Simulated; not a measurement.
# Ba2O6TbSe, PBE: a self-consistent calculation at fixed positions

Program: an electronic-structure code (development build), plane waves with its own PAW datasets. The cell is a known structure type with other elements put in, then strained and with its atoms displaced. It was generated, and needn't be a real material.

## Input

Lengths are in Å, energies in eV and positions fractional. Keys for the starting density, mixing and convergence are left out.

```yaml
crystal:
  lattice:
    - [-0.02474, 4.177318, 4.224668]
    - [4.122274, 0.019492, 4.180437]
    - [4.082716, 4.093528, 0.05905]
  atoms:
    - { symbol: Ba, position: [0.245179, 0.257054, 0.24809] }
    - { symbol: Ba, position: [0.757767, 0.749975, 0.735364] }
    - { symbol: O, position: [0.770034, 0.245283, 0.213629] }
    - { symbol: O, position: [0.235995, 0.776625, 0.235976] }
    - { symbol: O, position: [0.235673, 0.76734, 0.756915] }
    - { symbol: O, position: [0.764205, 0.239839, 0.75965] }
    - { symbol: O, position: [0.219676, 0.237665, 0.766193] }
    - { symbol: O, position: [0.761161, 0.761828, 0.256073] }
    - { symbol: Tb, position: [0.501229, 0.491179, 0.506098] }
    - { symbol: Se, position: [0.004855, 0.995704, 0.000967] }
kpoints:
  mp_grid: { grid: [4, 4, 4], shift: [0.5, 0.0, 0.0] }
magnetization:
  spin_polarized: false
scf:
  occupations: { method: fermi_dirac }
  lower_state_search: "off"
hamiltonian:
  pseudopotentials: { kind: paw }
  xc: pbe
basis:
  ecutwfc: 420
```

## Result

- Free energy: -30718.4192 eV per cell, -3071.8419 eV per atom (its zero depends on the PAW datasets)
- Energy extrapolated to zero smearing: -30718.0233 eV per cell
- Valence electrons: 91
- k-points at the start of the run: 32
- Spin: not polarised

Electrons near each atom are the smooth valence density's integral over a sphere (radii in Å: Ba 1.40, O 0.95, Tb 1.40, Se 1.40). The spheres may overlap, only waves up to 11 Å⁻¹ are summed, and the values aren't ionic charges.

| Atom | Electrons |
|---|---|
| Ba 1 | 7.39 |
| Ba 2 | 7.39 |
| O 3 | 5.70 |
| O 4 | 5.69 |
| O 5 | 5.69 |
| O 6 | 5.68 |
| O 7 | 5.69 |
| O 8 | 5.66 |
| Tb 9 | 17.27 |
| Se 10 | 15.98 |

Long-wave Fourier components of the smooth valence density, as its integral over the cell times exp(-iG·r), in electrons:

| h k l | d, Å | Re | Im |
|---|---|---|---|
| 1 0 0 | 4.836 | 2.06 | -0.19 |
| 1 1 1 | 4.797 | 1.76 | -0.23 |
| 0 1 0 | 4.769 | 0.59 | -0.56 |
| 0 0 1 | 4.707 | 0.16 | 0.59 |
| 1 1 0 | 4.172 | 26.4 | -0.81 |
| 1 0 1 | 4.124 | 26.2 | -1.03 |
| 0 1 1 | 4.114 | 26.4 | -1.48 |
| 2 1 1 | 2.970 | 20.3 | -0.26 |
| 1 -1 0 | 2.936 | 19.8 | -1.37 |
| 1 2 1 | 2.935 | 19.8 | 0.24 |
| 1 0 -1 | 2.924 | 19.9 | -0.61 |
| 0 1 -1 | 2.897 | 19.3 | -0.27 |
| 1 1 2 | 2.890 | 19.4 | -1.58 |
| 2 1 0 | 2.528 | -1.83 | -1.13 |

This state isn't known to be the ground state.
